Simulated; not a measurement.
# In2Si2O7, PBE: a self-consistent calculation at fixed positions

Program: an electronic-structure code (development build), plane waves with its own PAW datasets. The cell is strained, with displaced atoms. It was generated, and needn't be a real material.

## Input

Lengths are in Å, energies in eV and positions fractional. Keys for the starting density, mixing and convergence are left out.

```yaml
crystal:
  lattice:
    - [3.312729, 4.336882, -0.038865]
    - [3.381701, -4.389997, -0.011004]
    - [1.099452, 0.006406, -4.628373]
  atoms:
    - { symbol: In, position: [0.321313, 0.689957, 0.012965] }
    - { symbol: In, position: [0.705131, 0.315656, 0.978867] }
    - { symbol: Si, position: [0.215334, 0.21626, 0.59046] }
    - { symbol: Si, position: [0.761298, 0.785527, 0.418379] }
    - { symbol: O, position: [0.994122, 0.002424, 0.511132] }
    - { symbol: O, position: [0.386929, 0.378836, 0.291681] }
    - { symbol: O, position: [0.609244, 0.606068, 0.71909] }
    - { symbol: O, position: [0.387526, 0.078237, 0.780865] }
    - { symbol: O, position: [0.910821, 0.602734, 0.242733] }
    - { symbol: O, position: [0.591126, 0.923218, 0.242044] }
    - { symbol: O, position: [0.071802, 0.388531, 0.762304] }
kpoints:
  mp_grid: { grid: [4, 4, 4], shift: [0.0, 0.0, 0.5] }
magnetization:
  spin_polarized: false
scf:
  occupations: { method: fermi_dirac }
  lower_state_search: "off"
hamiltonian:
  pseudopotentials: { kind: paw }
  xc: pbe
basis:
  ecutwfc: 420
```

## Result

- Free energy: -16445.9556 eV per cell, -1495.0869 eV per atom (its zero depends on the PAW datasets)
- Energy extrapolated to zero smearing: -16445.9556 eV per cell
- Valence electrons: 76
- k-points at the start of the run: 32
- Spin: not polarised

Electrons near each atom are the smooth valence density's integral over a sphere (radii in Å: In 1.40, Si 1.40, O 0.95). The spheres may overlap, only waves up to 11 Å⁻¹ are summed, and the values aren't ionic charges.

| Atom | Electrons |
|---|---|
| In 1 | 11.45 |
| In 2 | 11.53 |
| Si 3 | 7.56 |
| Si 4 | 7.07 |
| O 5 | 5.98 |
| O 6 | 5.88 |
| O 7 | 5.91 |
| O 8 | 5.80 |
| O 9 | 5.76 |
| O 10 | 5.84 |
| O 11 | 5.86 |

Long-wave Fourier components of the smooth valence density, as its integral over the cell times exp(-iG·r), in electrons:

| h k l | d, Å | Re | Im |
|---|---|---|---|
| 0 1 0 | 5.256 | -8.65 | -0.66 |
| 1 0 0 | 5.171 | -8.76 | 0.66 |
| 0 0 1 | 4.620 | 10.0 | 0.94 |
| 1 -1 0 | 4.363 | -2.61 | 0.61 |
| 0 1 1 | 3.849 | -2.23 | -0.04 |
| 1 0 1 | 3.834 | -6.09 | 0.98 |
| 1 1 0 | 3.251 | 1.19 | -2.92 |
| 0 1 -1 | 3.185 | -15.7 | 0.16 |
| 1 -1 1 | 3.183 | -19.7 | 0.43 |
| 1 -1 -1 | 3.162 | -21.1 | -0.55 |
| 1 0 -1 | 3.155 | -12.8 | -1.06 |
| 1 1 1 | 3.019 | 21.9 | -0.55 |
| 1 -2 0 | 2.672 | 8.75 | 0.24 |
| 2 -1 0 | 2.638 | 9.10 | -1.40 |

This state isn't known to be the ground state.
